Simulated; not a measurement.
# O3PbTi, r2SCAN0: a self-consistent calculation at fixed positions

Program: an electronic-structure code (development build), plane waves with its own PAW datasets. The cell is strained, with displaced atoms. It was generated, and needn't be a real material.

## Input

Lengths are in Å, energies in eV and positions fractional. Keys for the starting density, mixing and convergence are left out.

```yaml
crystal:
  lattice:
    - [3.89466329, -0.04748963, 0.04386145]
    - [-0.04748963, 3.93176177, 0.02443825]
    - [0.04645568, 0.02588367, 4.19471394]
  atoms:
    - { symbol: O, position: [0.51799631, 0.00640951, 0.63229631] }
    - { symbol: O, position: [0.00399674, 0.49318109, 0.61967705] }
    - { symbol: O, position: [0.49169841, 0.49382941, 0.13562153] }
    - { symbol: Pb, position: [0.00255129, 0.98056887, 0.00449762] }
    - { symbol: Ti, position: [0.49305868, 0.49039072, 0.52450122], spin: 1.0 }
kpoints:
  mp_grid: { grid: [3, 3, 3], shift: [0, 0, 0] }
magnetization:
  spin_polarized: true
scf:
  occupations: { method: fermi_dirac }
hamiltonian:
  pseudopotentials: { kind: paw }
  xc: r2scan0
basis:
  ecutwfc: 500
```

## Result

The hybrid ran on the mesh above. Its free energy and density were then corrected to a 5×5×4 mesh, by adding the change that an r2SCAN run showed between the two meshes.

- Free energy: -16130.3116 eV per cell, -3226.0623 eV per atom (its zero depends on the PAW datasets)
- Valence electrons: 44
- k-points at the start of the run: 14
- Spin: collinear, with every site's spin moment under 0.01 μB

Electrons near each atom are the smooth valence density's integral over a sphere (radii in Å: O 0.95, Pb 1.40, Ti 1.40). The spheres may overlap, only waves up to 11 Å⁻¹ are summed, and the values aren't ionic charges.

| Atom | Electrons |
|---|---|
| O 1 | 5.76 |
| O 2 | 5.77 |
| O 3 | 5.86 |
| Pb 4 | 11.79 |
| Ti 5 | 12.35 |

Long-wave Fourier components of the smooth valence density, as the integral over the cell of the density times exp(-iG·r), in electrons:

| h k l | d, Å | Re | Im |
|---|---|---|---|
| 0 0 1 | 4.194 | -2.97 | 4.56 |
| 0 1 0 | 3.931 | -4.35 | -0.02 |
| 1 0 0 | 3.893 | -4.25 | -0.34 |
| 0 1 1 | 2.886 | 11.5 | 3.73 |
| 1 0 1 | 2.886 | 10.4 | 1.60 |
| 0 1 -1 | 2.850 | 10.9 | -0.87 |
| 1 0 -1 | 2.822 | 11.0 | -2.01 |
| 1 -1 0 | 2.800 | 9.24 | -0.40 |
| 1 1 0 | 2.733 | 9.02 | 2.38 |
| 1 -1 1 | 2.337 | 7.14 | -8.42 |
| 1 -1 -1 | 2.321 | 7.75 | 6.37 |
| 1 1 1 | 2.316 | 7.20 | -7.44 |
| 1 1 -1 | 2.264 | 7.36 | 7.00 |
| 0 0 2 | 2.097 | 8.87 | -11.6 |

This state isn't known to be the ground state. A hybrid can settle in a wrong state on a partly filled d or f shell, so these values are doubtful.
